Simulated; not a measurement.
# Cs4In6, a composed functional: a self-consistent calculation at fixed positions

Program: an electronic-structure code (development build), plane waves with its own PAW datasets. The cell is strained, with displaced atoms. It was generated, and needn't be a real material.

## Input

Lengths are in Å, energies in eV and positions fractional. Keys for the starting density, mixing and convergence are left out.

```yaml
crystal:
  lattice:
    - [0.038199, 6.799582, 0.03514]
    - [6.87545, 0.038199, -0.086097]
    - [3.559692, 3.376905, -8.233644]
  atoms:
    - { symbol: Cs, position: [0.238517, 0.73767, 0.516596] }
    - { symbol: In, position: [0.992892, 0.269638, 0.00991] }
    - { symbol: In, position: [0.723846, 0.017513, 0.997564] }
    - { symbol: In, position: [0.987802, 0.668606, 0.012035] }
    - { symbol: In, position: [0.281413, 0.995903, 0.976499] }
    - { symbol: In, position: [0.145784, 0.166033, 0.701225] }
    - { symbol: In, position: [0.855138, 0.860336, 0.28742] }
    - { symbol: Cs, position: [0.379203, 0.390094, 0.233126] }
    - { symbol: Cs, position: [0.600856, 0.6254, 0.772843] }
    - { symbol: Cs, position: [0.717347, 0.246417, 0.525694] }
kpoints:
  mp_grid: { grid: [3, 3, 3], shift: [0.0, 0.5, 0.5] }
magnetization:
  spin_polarized: false
scf:
  occupations: { method: fermi_dirac }
  lower_state_search: "off"
hamiltonian:
  pseudopotentials: { kind: paw }
  xc:
    exchange: { pbe: { weight: 1.0, kappa: 0.626, mu: 0.1862 } }
    correlation: pbe
basis:
  ecutwfc: 420
```

## Result

- Free energy: -55940.2232 eV per cell, -5594.0223 eV per atom (its zero depends on the PAW datasets)
- Energy extrapolated to zero smearing: -55940.2076 eV per cell
- Valence electrons: 114
- k-points at the start of the run: 14
- Spin: not polarised

Electrons near each atom are the smooth valence density's integral over a sphere (radii in Å: Cs 1.40, In 1.40). The spheres may overlap, only waves up to 11 Å⁻¹ are summed, and the values aren't ionic charges.

| Atom | Electrons |
|---|---|
| Cs 1 | 6.69 |
| In 2 | 11.64 |
| In 3 | 11.53 |
| In 4 | 11.48 |
| In 5 | 11.52 |
| In 6 | 11.46 |
| In 7 | 11.44 |
| Cs 8 | 6.69 |
| Cs 9 | 6.69 |
| Cs 10 | 6.69 |

Long-wave Fourier components of the smooth valence density, as its integral over the cell times exp(-iG·r), in electrons:

| h k l | d, Å | Re | Im |
|---|---|---|---|
| 0 0 1 | 8.206 | 28.3 | 2.03 |
| 0 1 1 | 6.397 | 20.6 | 0.02 |
| 1 0 0 | 6.305 | 21.2 | 0.64 |
| 0 1 0 | 6.284 | 18.3 | -2.91 |
| 1 0 1 | 6.258 | 24.2 | -0.35 |
| 1 1 1 | 4.861 | 13.1 | -2.96 |
| 1 -1 0 | 4.806 | 9.38 | 2.58 |
| 0 1 2 | 4.334 | -0.17 | 1.89 |
| 1 0 -1 | 4.284 | 2.66 | 4.34 |
| 1 0 2 | 4.240 | 5.84 | -2.68 |
| 0 1 -1 | 4.229 | 0.65 | -2.00 |
| 1 1 2 | 4.202 | 0.49 | -1.40 |
| 1 -1 -1 | 4.193 | -4.88 | 2.86 |
| 1 1 0 | 4.164 | -3.28 | 0.88 |

This state isn't known to be the ground state.
